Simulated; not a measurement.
# In8Bi4, LDA: a self-consistent calculation at fixed positions

Program: an electronic-structure code (development build), plane waves with its own PAW datasets. The cell is a slab in vacuum. It was generated, and needn't be a real material.

## Input

Lengths are in Å, energies in eV and positions fractional. Keys for the starting density, mixing and convergence are left out.

```yaml
crystal:
  lattice:
    - [6.782154, 0.0, 0.0]
    - [-0.004018, 5.63576, 0.0]
    - [0.0, 0.0, 25.35418596]
  atoms:
    - { symbol: In, position: [0.955252, 0.202508, 0.38840378] }
    - { symbol: In, position: [0.070241, 0.815103, 0.59578596] }
    - { symbol: In, position: [0.45402, 0.247583, 0.38359074] }
    - { symbol: In, position: [0.456261, 0.714588, 0.59737513] }
    - { symbol: In, position: [0.718162, 0.707541, 0.33525036] }
    - { symbol: In, position: [0.781871, 0.282539, 0.52256585] }
    - { symbol: In, position: [0.181617, 0.687093, 0.4576861] }
    - { symbol: In, position: [0.210321, 0.220161, 0.66253678] }
    - { symbol: Bi, position: [0.276958, 0.734425, 0.33751114] }
    - { symbol: Bi, position: [0.265646, 0.265399, 0.53598517] }
    - { symbol: Bi, position: [0.729962, 0.697368, 0.46978057] }
    - { symbol: Bi, position: [0.734773, 0.224317, 0.66474964] }
kpoints:
  mp_grid: { grid: [3, 3, 1], shift: [0.0, 0.0, 0.0] }
magnetization:
  spin_polarized: false
scf:
  occupations: { method: fermi_dirac }
  lower_state_search: "off"
hamiltonian:
  pseudopotentials: { kind: paw }
  xc: lda
efield:
  axis: 3
  dipole_correction: true
basis:
  ecutwfc: 420
```

## Result

- Free energy: -91995.4865 eV per cell, -7666.2905 eV per atom (its zero depends on the PAW datasets)
- Energy extrapolated to zero smearing: -91995.3605 eV per cell
- Valence electrons: 164
- k-points at the start of the run: 5
- Spin: not polarised

Electrons near each atom are the smooth valence density's integral over a sphere (radii in Å: In 1.40, Bi 1.40). The spheres may overlap, only waves up to 11 Å⁻¹ are summed, and the values aren't ionic charges.

| Atom | Electrons |
|---|---|
| In 1 | 11.29 |
| In 2 | 11.40 |
| In 3 | 11.31 |
| In 4 | 11.37 |
| In 5 | 11.33 |
| In 6 | 11.38 |
| In 7 | 11.36 |
| In 8 | 11.33 |
| Bi 9 | 12.80 |
| Bi 10 | 12.80 |
| Bi 11 | 12.84 |
| Bi 12 | 12.69 |

Long-wave Fourier components of the smooth valence density, as its integral over the cell times exp(-iG·r), in electrons:

| h k l | d, Å | Re | Im |
|---|---|---|---|
| 0 0 1 | 25.354 | -123 | -3.23 |
| 0 0 2 | 12.677 | 36.2 | 3.24 |
| 0 0 3 | 8.451 | 28.7 | 0.67 |
| 1 0 0 | 6.782 | 0.60 | -7.02 |
| 1 0 1 | 6.552 | 0.10 | 9.47 |
| 1 0 -1 | 6.552 | -4.61 | 1.58 |
| 0 0 4 | 6.338 | -33.6 | -6.00 |
| 1 0 2 | 5.980 | -0.64 | -4.04 |
| 1 0 -2 | 5.980 | 11.5 | 1.74 |
| 0 1 0 | 5.636 | -6.31 | -1.93 |
| 0 1 1 | 5.502 | 29.0 | 7.48 |
| 0 1 -1 | 5.502 | -14.9 | -6.50 |
| 1 0 3 | 5.290 | 3.03 | -8.03 |
| 1 0 -3 | 5.290 | -16.3 | -2.39 |

This state isn't known to be the ground state.
